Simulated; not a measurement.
# S8Na4As4, r2SCAN: a self-consistent calculation at fixed positions

Program: an electronic-structure code (development build), plane waves with its own PAW datasets. The cell is strained, with displaced atoms. It was generated, and needn't be a real material.

## Input

Lengths are in Å, energies in eV and positions fractional. Keys for the starting density, mixing and convergence are left out.

```yaml
crystal:
  lattice:
    - [4.363632, -0.169278, 4.348253]
    - [-0.029024, 11.226839, -0.432676]
    - [-3.714777, -0.14904, 4.142647]
  atoms:
    - { symbol: S, position: [0.591153, 0.131692, 0.240833] }
    - { symbol: S, position: [0.404491, 0.621016, 0.269014] }
    - { symbol: S, position: [0.408955, 0.876018, 0.772364] }
    - { symbol: S, position: [0.601456, 0.382762, 0.728611] }
    - { symbol: Na, position: [0.514061, 0.120917, 0.732121] }
    - { symbol: Na, position: [0.493086, 0.622509, 0.776545] }
    - { symbol: Na, position: [0.48841, 0.870857, 0.277678] }
    - { symbol: Na, position: [0.504756, 0.37781, 0.225651] }
    - { symbol: S, position: [0.027475, 0.157394, 0.618383] }
    - { symbol: S, position: [0.985862, 0.662104, 0.867537] }
    - { symbol: S, position: [0.976078, 0.84089, 0.349483] }
    - { symbol: S, position: [0.019064, 0.340814, 0.14082] }
    - { symbol: As, position: [0.960114, 0.144991, 0.219946] }
    - { symbol: As, position: [0.046432, 0.637655, 0.281867] }
    - { symbol: As, position: [0.03943, 0.859106, 0.784427] }
    - { symbol: As, position: [0.972071, 0.362797, 0.727235] }
kpoints:
  mp_grid: { grid: [3, 2, 3], shift: [0.5, 0.5, 0.0] }
magnetization:
  spin_polarized: false
scf:
  occupations: { method: cold, width: 0.0582 }
  lower_state_search: "off"
hamiltonian:
  pseudopotentials: { kind: paw }
  xc: r2scan
basis:
  ecutwfc: 500
```

## Result

- Free energy: -32670.0744 eV per cell, -2041.8796 eV per atom (its zero depends on the PAW datasets)
- Energy extrapolated to zero smearing: -32670.0744 eV per cell
- Valence electrons: 144
- k-points at the start of the run: 9
- Spin: not polarised

Electrons near each atom are the smooth valence density's integral over a sphere (radii in Å: S 1.32, Na 1.40, As 1.40). The spheres may overlap, only waves up to 11 Å⁻¹ are summed, and the values aren't ionic charges.

| Atom | Electrons |
|---|---|
| S 1 | 5.34 |
| S 2 | 5.37 |
| S 3 | 5.34 |
| S 4 | 5.30 |
| Na 5 | 8.25 |
| Na 6 | 8.25 |
| Na 7 | 8.25 |
| Na 8 | 8.25 |
| S 9 | 5.33 |
| S 10 | 5.35 |
| S 11 | 5.26 |
| S 12 | 5.36 |
| As 13 | 14.11 |
| As 14 | 13.99 |
| As 15 | 13.96 |
| As 16 | 13.91 |

Long-wave Fourier components of the smooth valence density, as the integral over the cell of the density times exp(-iG·r), in electrons:

| h k l | d, Å | Re | Im |
|---|---|---|---|
| 0 1 0 | 11.203 | -1.25 | 0.12 |
| 1 0 0 | 6.145 | 21.9 | -1.53 |
| 0 2 0 | 5.601 | -16.8 | 0.18 |
| 0 0 1 | 5.551 | 0.73 | -0.76 |
| 1 -1 0 | 5.514 | -16.6 | 1.45 |
| 1 1 0 | 5.270 | 15.8 | 0.24 |
| 0 1 -1 | 5.078 | -1.41 | 0.07 |
| 0 1 1 | 4.876 | -2.89 | 0.72 |
| 1 -2 0 | 4.255 | -16.2 | -0.45 |
| 1 0 1 | 4.227 | 0.32 | -0.05 |
| 1 -1 1 | 4.057 | 15.0 | -0.51 |
| 0 2 -1 | 4.047 | 20.2 | -1.03 |
| 1 2 0 | 4.033 | -15.1 | 0.62 |
| 1 0 -1 | 4.020 | 0.88 | 0.36 |

This state isn't known to be the ground state.
